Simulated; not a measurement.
# Ag2S4Fe2, r2SCAN: a self-consistent calculation at fixed positions

Program: an electronic-structure code (development build), plane waves with its own PAW datasets. The cell matches entry 1509337 of the Crystallography Open Database, at 0.970 times its volume per atom.

## Input

Lengths are in Å, energies in eV and positions fractional. Keys for the starting density, mixing and convergence are left out.

```yaml
crystal:
  lattice:
    - [-2.80105232, 2.80105232, 5.09732136]
    - [2.80105232, -2.80105232, 5.09732136]
    - [2.80105232, 2.80105232, -5.09732136]
  atoms:
    - { symbol: Ag, position: [0.0, 0.0, 0.0] }
    - { symbol: Ag, position: [0.75, 0.25, 0.5] }
    - { symbol: S, position: [0.375, 0.415, 0.54] }
    - { symbol: S, position: [0.585, 0.125, 0.96] }
    - { symbol: S, position: [0.875, 0.835, 0.46] }
    - { symbol: S, position: [0.165, 0.625, 0.04] }
    - { symbol: Fe, position: [0.5, 0.5, 0.0], spin: 4.0 }
    - { symbol: Fe, position: [0.25, 0.75, 0.5], spin: -4.0 }
kpoints:
  mp_grid: { grid: [4, 4, 5], shift: [0.0, 0.0, 0.0] }
magnetization:
  spin_polarized: true
scf:
  occupations: { method: tetrahedron }
hamiltonian:
  pseudopotentials: { kind: paw }
  xc: r2scan
basis:
  ecutwfc: 500
```

## Result

- Free energy: -27806.4238 eV per cell, -3475.8030 eV per atom (its zero depends on the PAW datasets)
- Valence electrons: 94
- k-points at the start of the run: 42
- Spin: collinear
- Total spin moment of the cell: about 0.0 μB

Electrons near each atom are the smooth valence density's integral over a sphere (radii in Å: Ag 1.40, S 1.32, Fe 1.40). The spheres may overlap, only waves up to 11 Å⁻¹ are summed, and the values aren't ionic charges. The spin moments are the program's own, from other spheres that don't overlap.

| Atom | Electrons | Spin moment, μB |
|---|---|---|
| Ag 1 | 18.11 | 0.00 |
| Ag 2 | 18.11 | 0.00 |
| S 3 | 5.53 | 0.00 |
| S 4 | 5.53 | 0.00 |
| S 5 | 5.53 | 0.00 |
| S 6 | 5.53 | 0.00 |
| Fe 7 | 15.71 | 3.35 |
| Fe 8 | 15.71 | -3.35 |

Long-wave Fourier components of the smooth valence density, as its integral over the cell times exp(-iG·r), in electrons:

| h k l | d, Å | Re | Im |
|---|---|---|---|
| 0 1 0 | 4.910 | 0.77 | -0.77 |
| 0 1 -1 | 4.910 | 0.77 | 0.77 |
| 1 0 0 | 4.910 | 0.77 | 0.77 |
| 1 0 -1 | 4.910 | 0.77 | -0.77 |
| 0 2 -1 | 3.128 | 49.0 | -10.9 |
| 1 1 0 | 3.128 | 49.0 | 10.9 |
| 1 1 -2 | 3.128 | 49.0 | 10.9 |
| 2 0 -1 | 3.128 | 49.0 | -10.9 |
| 1 2 -2 | 2.905 | 2.19 | -2.19 |
| 1 2 -1 | 2.905 | 2.19 | 2.19 |
| 2 1 -2 | 2.905 | 2.19 | 2.19 |
| 2 1 -1 | 2.905 | 2.19 | -2.19 |
| 1 -1 1 | 2.801 | 37.1 | 0.00 |
| 1 -1 -1 | 2.801 | 37.1 | 0.00 |

This state isn't known to be the ground state.
